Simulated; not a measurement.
# Mo4B4, r2SCAN: a self-consistent calculation at fixed positions

Program: an electronic-structure code (development build), plane waves with its own PAW datasets. The cell is strained, with displaced atoms. It was generated, and needn't be a real material.

## Input

Lengths are in Å, energies in eV and positions fractional. Keys for the starting density, mixing and convergence are left out.

```yaml
crystal:
  lattice:
    - [0.002495, 3.114975, 0.007578]
    - [3.122974, 0.002495, 0.003472]
    - [1.553245, 1.538028, -8.528738]
  atoms:
    - { symbol: Mo, position: [0.226953, 0.213184, 0.604371] }
    - { symbol: Mo, position: [0.965105, 0.450868, 0.093717] }
    - { symbol: Mo, position: [0.546119, 0.042594, 0.895199] }
    - { symbol: Mo, position: [0.778807, 0.849068, 0.385728] }
    - { symbol: B, position: [0.273141, 0.321381, 0.285518] }
    - { symbol: B, position: [0.128979, 0.586842, 0.812853] }
    - { symbol: B, position: [0.356097, 0.8433, 0.224683] }
    - { symbol: B, position: [0.707194, 0.621984, 0.706088] }
kpoints:
  mp_grid: { grid: [6, 6, 2], shift: [0.5, 0.5, 0.0] }
magnetization:
  spin_polarized: false
scf:
  occupations: { method: methfessel_paxton, width: 0.0123 }
  lower_state_search: "off"
hamiltonian:
  pseudopotentials: { kind: paw }
  xc: r2scan
basis:
  ecutwfc: 500
```

## Result

- Free energy: -20498.5629 eV per cell, -2562.3204 eV per atom (its zero depends on the PAW datasets)
- Energy extrapolated to zero smearing: -20498.5629 eV per cell
- Valence electrons: 68
- k-points at the start of the run: 36
- Spin: not polarised

Electrons near each atom are the smooth valence density's integral over a sphere (radii in Å: Mo 1.40, B 1.15). The spheres may overlap, only waves up to 11 Å⁻¹ are summed, and the values aren't ionic charges.

| Atom | Electrons |
|---|---|
| Mo 1 | 12.92 |
| Mo 2 | 13.06 |
| Mo 3 | 13.14 |
| Mo 4 | 13.20 |
| B 5 | 3.73 |
| B 6 | 3.42 |
| B 7 | 3.69 |
| B 8 | 3.37 |

Long-wave Fourier components of the smooth valence density, as the integral over the cell of the density times exp(-iG·r), in electrons:

| h k l | d, Å | Re | Im |
|---|---|---|---|
| 0 0 1 | 8.534 | 1.12 | -0.11 |
| 0 0 2 | 4.267 | 3.48 | 1.34 |
| 0 1 0 | 3.073 | 4.45 | -4.13 |
| 0 1 1 | 3.071 | 2.07 | 2.71 |
| 1 0 0 | 3.067 | 2.26 | 1.65 |
| 1 0 1 | 3.062 | 5.36 | -4.68 |
| 0 0 3 | 2.845 | 2.59 | 1.06 |
| 0 1 -1 | 2.740 | -10.9 | -5.80 |
| 1 0 -1 | 2.738 | -6.91 | 9.26 |
| 0 1 2 | 2.735 | -10.2 | 11.1 |
| 1 0 2 | 2.727 | -10.6 | -9.64 |
| 0 1 -2 | 2.307 | 10.2 | -14.0 |
| 1 0 -2 | 2.307 | 11.5 | 10.6 |
| 0 1 3 | 2.302 | 9.79 | 9.78 |

This state isn't known to be the ground state.
